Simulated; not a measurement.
# Ti4Sb4Ni4, PBE: a self-consistent calculation at fixed positions

Program: an electronic-structure code (development build), plane waves with its own PAW datasets. The cell is strained, with displaced atoms. It was generated, and needn't be a real material.

## Input

Lengths are in Å, energies in eV and positions fractional. Keys for the starting density, mixing and convergence are left out.

```yaml
crystal:
  lattice:
    - [-2.92138, 2.922599, 5.806551]
    - [2.901148, -2.919936, 5.795103]
    - [2.911183, 2.921186, -0.004392]
  atoms:
    - { symbol: Ti, position: [0.13651, 0.106797, 0.513775] }
    - { symbol: Ti, position: [0.139222, 0.628291, 0.989905] }
    - { symbol: Ti, position: [0.620848, 0.130662, 0.025907] }
    - { symbol: Ti, position: [0.633571, 0.614967, 0.491116] }
    - { symbol: Sb, position: [0.262781, 0.239008, 0.01863] }
    - { symbol: Sb, position: [0.251384, 0.752813, 0.50979] }
    - { symbol: Sb, position: [0.740395, 0.243945, 0.533736] }
    - { symbol: Sb, position: [0.76776, 0.737683, 0.000815] }
    - { symbol: Ni, position: [0.008061, 0.002013, 0.99326] }
    - { symbol: Ni, position: [0.016362, 0.495493, 0.502483] }
    - { symbol: Ni, position: [0.497627, 0.00769, 0.517521] }
    - { symbol: Ni, position: [0.508932, 0.482767, 0.004948] }
kpoints:
  mp_grid: { grid: [3, 3, 5], shift: [0.5, 0.0, 0.0] }
magnetization:
  spin_polarized: false
scf:
  occupations: { method: fermi_dirac }
  lower_state_search: "off"
hamiltonian:
  pseudopotentials: { kind: paw }
  xc: pbe
basis:
  ecutwfc: 420
```

## Result

- Free energy: -59293.0139 eV per cell, -4941.0845 eV per atom (its zero depends on the PAW datasets)
- Energy extrapolated to zero smearing: -59292.9080 eV per cell
- Valence electrons: 180
- k-points at the start of the run: 23
- Spin: not polarised

Electrons near each atom are the smooth valence density's integral over a sphere (radii in Å: Ti 1.40, Sb 1.40, Ni 1.38). The spheres may overlap, only waves up to 11 Å⁻¹ are summed, and the values aren't ionic charges.

| Atom | Electrons |
|---|---|
| Ti 1 | 11.57 |
| Ti 2 | 11.54 |
| Ti 3 | 11.65 |
| Ti 4 | 11.43 |
| Sb 5 | 13.53 |
| Sb 6 | 13.63 |
| Sb 7 | 13.57 |
| Sb 8 | 13.48 |
| Ni 9 | 17.76 |
| Ni 10 | 17.67 |
| Ni 11 | 17.77 |
| Ni 12 | 17.82 |

Long-wave Fourier components of the smooth valence density, as its integral over the cell times exp(-iG·r), in electrons:

| h k l | d, Å | Re | Im |
|---|---|---|---|
| 1 0 0 | 6.731 | -1.64 | -2.94 |
| 0 1 0 | 6.714 | 0.95 | -3.03 |
| 1 1 0 | 5.801 | 1.70 | 3.05 |
| 1 -1 0 | 4.124 | -0.58 | -8.84 |
| 0 0 1 | 4.124 | 0.20 | 3.15 |
| 0 1 -1 | 3.520 | -0.68 | -3.26 |
| 1 0 1 | 3.519 | 0.18 | 3.20 |
| 1 0 -1 | 3.514 | 0.76 | -0.29 |
| 0 1 1 | 3.508 | -1.07 | 0.92 |
| 2 1 0 | 3.505 | -1.14 | -0.84 |
| 1 2 0 | 3.498 | 1.93 | -2.75 |
| 2 0 0 | 3.366 | 15.4 | -34.5 |
| 1 1 -1 | 3.365 | 18.3 | 27.5 |
| 1 1 1 | 3.358 | 20.0 | 31.9 |

This state isn't known to be the ground state.
